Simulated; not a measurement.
# Se4HgIn2, HSE06: a self-consistent calculation at fixed positions

Program: an electronic-structure code (development build), plane waves with its own PAW datasets. The cell is a crystal's, with a point defect. It was generated, and needn't be a real material.

## Input

Lengths are in Å, energies in eV and positions fractional. Keys for the starting density, mixing and convergence are left out.

```yaml
crystal:
  lattice:
    - [0.013608, 5.682079, -0.017567]
    - [5.711451, 0.013608, 0.018457]
    - [2.843637, 2.865825, -5.793865]
  atoms:
    - { symbol: Se, position: [0.329269, 0.434389, 0.740233] }
    - { symbol: Hg, position: [0.558791, 0.090105, 0.268918] }
    - { symbol: Se, position: [0.848449, 0.900646, 0.776039] }
    - { symbol: Se, position: [0.14478, 0.598102, 0.305333] }
    - { symbol: Se, position: [0.997312, 0.986581, 0.962817] }
    - { symbol: In, position: [0.790876, 0.237709, 0.51893] }
    - { symbol: In, position: [0.486785, 0.48228, 0.02497] }
kpoints:
  mp_grid: { grid: [2, 2, 2], shift: [0, 0, 0] }
magnetization:
  spin_polarized: false
scf:
  occupations: { method: fermi_dirac }
hamiltonian:
  pseudopotentials: { kind: paw }
  xc: hse06
basis:
  ecutwfc: 420
```

## Result

The hybrid ran on the mesh above. Its free energy and density were then corrected to a 4×4×3 mesh, by adding the change that a PBE run showed between the two meshes.

- Free energy: -46898.7727 eV per cell, -6699.8247 eV per atom (its zero depends on the PAW datasets)
- Valence electrons: 110
- k-points at the start of the run: 8
- Spin: not polarised

Electrons near each atom are the smooth valence density's integral over a sphere (radii in Å: Se 1.40, Hg 1.40, In 1.40). The spheres may overlap, only waves up to 11 Å⁻¹ are summed, and the values aren't ionic charges.

| Atom | Electrons |
|---|---|
| Se 1 | 14.91 |
| Hg 2 | 18.69 |
| Se 3 | 15.77 |
| Se 4 | 15.18 |
| Se 5 | 15.38 |
| In 6 | 11.77 |
| In 7 | 11.75 |

Long-wave Fourier components of the smooth valence density, as the integral over the cell of the density times exp(-iG·r), in electrons:

| h k l | d, Å | Re | Im |
|---|---|---|---|
| 0 0 1 | 5.794 | 8.22 | 0.45 |
| 0 1 0 | 5.136 | 5.49 | -8.87 |
| 1 0 1 | 5.114 | -3.38 | 8.84 |
| 0 1 1 | 5.110 | 4.01 | 10.1 |
| 1 0 0 | 5.089 | 0.24 | 3.52 |
| 1 1 1 | 4.038 | 12.6 | 13.2 |
| 1 -1 0 | 4.018 | 8.01 | 14.4 |
| 1 -1 1 | 3.316 | 22.9 | 39.5 |
| 1 1 0 | 3.313 | 19.9 | 47.2 |
| 1 1 2 | 3.312 | 20.3 | -42.2 |
| 1 -1 -1 | 3.288 | 43.5 | -47.9 |
| 0 1 -1 | 3.209 | 8.97 | 7.38 |
| 1 0 2 | 3.204 | 12.2 | 21.8 |
| 0 1 2 | 3.190 | -6.61 | 0.57 |

This state isn't known to be the ground state.
